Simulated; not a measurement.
# Ca2H2Br2Pt, a composed functional: a self-consistent calculation at fixed positions

Program: an electronic-structure code (development build), plane waves with its own PAW datasets. The cell is a crystal's, with a point defect. It was generated, and needn't be a real material.

## Input

Lengths are in Å, energies in eV and positions fractional. Keys for the starting density, mixing and convergence are left out.

```yaml
crystal:
  lattice:
    - [3.930265, -0.022309, -0.010717]
    - [-0.022309, 3.876888, 0.105942]
    - [-0.021976, 0.217239, 8.16069]
  atoms:
    - { symbol: Ca, position: [0.027683, 0.464257, 0.141157] }
    - { symbol: Ca, position: [0.498162, 0.017956, 0.858156] }
    - { symbol: H, position: [0.980836, 0.013328, 0.005273] }
    - { symbol: H, position: [0.472567, 0.516615, 0.023714] }
    - { symbol: Br, position: [0.992316, 0.453998, 0.687325] }
    - { symbol: Br, position: [0.47312, 0.023172, 0.344659] }
    - { symbol: Pt, position: [0.979816, 0.065065, 0.433918] }
kpoints:
  mp_grid: { grid: [5, 5, 3], shift: [0.0, 0.5, 0.5] }
magnetization:
  spin_polarized: false
scf:
  occupations: { method: fermi_dirac, width: 0.0574 }
  lower_state_search: "off"
hamiltonian:
  pseudopotentials: { kind: paw }
  xc: { exchange: { rpbe: 0.56, b88: 0.44 }, correlation: lda }
total_charge: 1
basis:
  ecutwfc: 420
```

## Result

- Free energy: -22032.5418 eV per cell, -3147.5060 eV per atom (its zero depends on the PAW datasets)
- Energy extrapolated to zero smearing: -22032.5245 eV per cell
- Valence electrons: 53
- k-points at the start of the run: 38
- Spin: not polarised

Electrons near each atom are the smooth valence density's integral over a sphere (radii in Å: Ca 1.40, H 0.66, Br 1.40, Pt 1.40). The spheres may overlap, only waves up to 11 Å⁻¹ are summed, and the values aren't ionic charges.

| Atom | Electrons |
|---|---|
| Ca 1 | 8.51 |
| Ca 2 | 8.36 |
| H 3 | 0.72 |
| H 4 | 0.72 |
| Br 5 | 6.15 |
| Br 6 | 7.13 |
| Pt 7 | 17.57 |

Long-wave Fourier components of the smooth valence density, as its integral over the cell times exp(-iG·r), in electrons:

| h k l | d, Å | Re | Im |
|---|---|---|---|
| 0 0 1 | 8.152 | -7.80 | -6.29 |
| 0 0 2 | 4.076 | 3.46 | 10.6 |
| 1 0 0 | 3.930 | 13.3 | -0.12 |
| 0 1 0 | 3.873 | 12.1 | -9.29 |
| 0 1 1 | 3.573 | -13.0 | 2.74 |
| 1 0 -1 | 3.547 | -9.89 | 6.33 |
| 1 0 1 | 3.533 | -11.6 | -10.2 |
| 0 1 -1 | 3.427 | -8.70 | 4.66 |
| 0 1 2 | 2.886 | 9.65 | 20.5 |
| 1 0 -2 | 2.836 | 7.43 | 7.86 |
| 1 0 2 | 2.822 | 4.66 | -5.60 |
| 1 -1 0 | 2.774 | -4.47 | 6.81 |
| 1 1 0 | 2.743 | -3.79 | -3.33 |
| 0 1 -2 | 2.735 | 4.54 | -22.2 |

This state isn't known to be the ground state.
